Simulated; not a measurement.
# Ta2I4O2, r2SCAN: a self-consistent calculation at fixed positions

Program: an electronic-structure code (development build), plane waves with its own PAW datasets. The cell is strained, with displaced atoms. It was generated, and needn't be a real material.

## Input

Lengths are in Å, energies in eV and positions fractional. Keys for the starting density, mixing and convergence are left out.

```yaml
crystal:
  lattice:
    - [0.000604, 3.982474, -0.062978]
    - [7.836973, -1.99004, 0.004846]
    - [2.048138, 0.117712, -7.283923]
  atoms:
    - { symbol: Ta, position: [0.999356, 0.988561, 0.701123] }
    - { symbol: Ta, position: [0.994593, 0.006422, 0.289484] }
    - { symbol: I, position: [0.142283, 0.252025, 0.93318] }
    - { symbol: I, position: [0.877571, 0.736797, 0.067036] }
    - { symbol: I, position: [0.140492, 0.300887, 0.410622] }
    - { symbol: I, position: [0.857676, 0.684856, 0.576172] }
    - { symbol: O, position: [0.502967, 0.998254, 0.705188] }
    - { symbol: O, position: [0.51034, 0.99582, 0.297401] }
kpoints:
  mp_grid: { grid: [5, 3, 3], shift: [0.5, 0.0, 0.5] }
magnetization:
  spin_polarized: false
scf:
  occupations: { method: fermi_dirac }
  lower_state_search: "off"
hamiltonian:
  pseudopotentials: { kind: paw }
  xc: r2scan
basis:
  ecutwfc: 500
```

## Result

- Free energy: -51144.0695 eV per cell, -6393.0087 eV per atom (its zero depends on the PAW datasets)
- Energy extrapolated to zero smearing: -51144.0691 eV per cell
- Valence electrons: 106
- k-points at the start of the run: 23
- Spin: not polarised

Electrons near each atom are the smooth valence density's integral over a sphere (radii in Å: Ta 1.40, I 1.40, O 0.95). The spheres may overlap, only waves up to 11 Å⁻¹ are summed, and the values aren't ionic charges.

| Atom | Electrons |
|---|---|
| Ta 1 | 11.16 |
| Ta 2 | 11.26 |
| I 3 | 15.12 |
| I 4 | 15.11 |
| I 5 | 15.17 |
| I 6 | 15.14 |
| O 7 | 5.73 |
| O 8 | 5.74 |

Long-wave Fourier components of the smooth valence density, as the integral over the cell of the density times exp(-iG·r), in electrons:

| h k l | d, Å | Re | Im |
|---|---|---|---|
| 0 1 0 | 7.537 | 21.7 | 0.05 |
| 0 0 1 | 7.274 | -7.96 | -1.28 |
| 0 1 1 | 6.142 | -3.97 | -0.38 |
| 0 1 -1 | 4.638 | 1.24 | -0.38 |
| 1 -1 0 | 3.857 | 35.3 | -1.43 |
| 1 0 0 | 3.841 | 37.6 | -0.16 |
| 0 2 1 | 3.798 | -8.35 | 1.04 |
| 0 2 0 | 3.769 | -15.7 | -2.43 |
| 0 1 2 | 3.696 | 10.5 | 1.50 |
| 0 0 2 | 3.637 | 6.17 | 0.33 |
| 1 0 1 | 3.547 | -1.36 | -2.70 |
| 1 -1 -1 | 3.464 | -1.23 | -0.45 |
| 1 -1 1 | 3.354 | 7.66 | -1.11 |
| 1 0 -1 | 3.264 | 1.53 | -0.32 |

This state isn't known to be the ground state.
